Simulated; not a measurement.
# O8Cr3Cs, PBE: a self-consistent calculation at fixed positions

Program: an electronic-structure code (development build), plane waves with its own PAW datasets. The cell is a known structure type with other elements put in, at an estimated volume. It was generated, and needn't be a real material.

## Input

Lengths are in Å, energies in eV and positions fractional. Keys for the starting density, mixing and convergence are left out.

```yaml
crystal:
  lattice:
    - [4.423766, 2.813954, 0.0]
    - [4.423766, -2.813954, 0.0]
    - [0.91107, 0.0, -7.814401]
  atoms:
    - { symbol: O, position: [0.225, 0.225, 0.449] }
    - { symbol: O, position: [0.775, 0.775, 0.551] }
    - { symbol: O, position: [0.274, 0.774, 0.685] }
    - { symbol: O, position: [0.226, 0.726, 0.315] }
    - { symbol: O, position: [0.726, 0.226, 0.315] }
    - { symbol: O, position: [0.774, 0.274, 0.685] }
    - { symbol: Cr, position: [0.0, 0.0, 0.5] }
    - { symbol: Cr, position: [0.625, 0.625, 0.707] }
    - { symbol: Cr, position: [0.375, 0.375, 0.293] }
    - { symbol: Cs, position: [0.0, 0.0, 0.0] }
    - { symbol: O, position: [0.682, 0.682, 0.892] }
    - { symbol: O, position: [0.318, 0.318, 0.108] }
kpoints:
  mp_grid: { grid: [4, 4, 3], shift: [0.0, 0.0, 0.0] }
magnetization:
  spin_polarized: false
scf:
  occupations: { method: fermi_dirac }
  lower_state_search: "off"
hamiltonian:
  pseudopotentials: { kind: paw }
  xc: pbe
basis:
  ecutwfc: 420
```

## Result

- Free energy: -20345.2360 eV per cell, -1695.4363 eV per atom (its zero depends on the PAW datasets)
- Energy extrapolated to zero smearing: -20345.0836 eV per cell
- Valence electrons: 99
- k-points at the start of the run: 17
- Spin: not polarised

Electrons near each atom are the smooth valence density's integral over a sphere (radii in Å: O 0.95, Cr 1.40, Cs 1.40). The spheres may overlap, only waves up to 11 Å⁻¹ are summed, and the values aren't ionic charges.

| Atom | Electrons |
|---|---|
| O 1 | 5.65 |
| O 2 | 5.65 |
| O 3 | 5.68 |
| O 4 | 5.68 |
| O 5 | 5.68 |
| O 6 | 5.68 |
| Cr 7 | 13.59 |
| Cr 8 | 16.53 |
| Cr 9 | 16.53 |
| Cs 10 | 6.73 |
| O 11 | 5.68 |
| O 12 | 5.68 |

Long-wave Fourier components of the smooth valence density, as its integral over the cell times exp(-iG·r), in electrons:

| h k l | d, Å | Re | Im |
|---|---|---|---|
| 0 0 1 | 7.814 | -23.4 | 0.00 |
| 0 1 0 | 4.739 | -1.87 | 0.00 |
| 1 0 0 | 4.739 | -1.87 | 0.00 |
| 1 1 0 | 4.394 | 19.5 | 0.00 |
| 0 1 1 | 4.169 | -30.6 | 0.00 |
| 1 0 1 | 4.169 | -30.6 | 0.00 |
| 1 1 1 | 4.035 | 20.4 | 0.00 |
| 0 1 -1 | 3.945 | 16.7 | 0.00 |
| 1 0 -1 | 3.945 | 16.7 | 0.00 |
| 0 0 2 | 3.907 | -6.60 | 0.00 |
| 1 1 -1 | 3.654 | -38.4 | 0.00 |
| 0 1 2 | 3.112 | 28.4 | 0.00 |
| 1 0 2 | 3.112 | 28.4 | 0.00 |
| 1 1 2 | 3.104 | -12.6 | 0.00 |

This state isn't known to be the ground state.
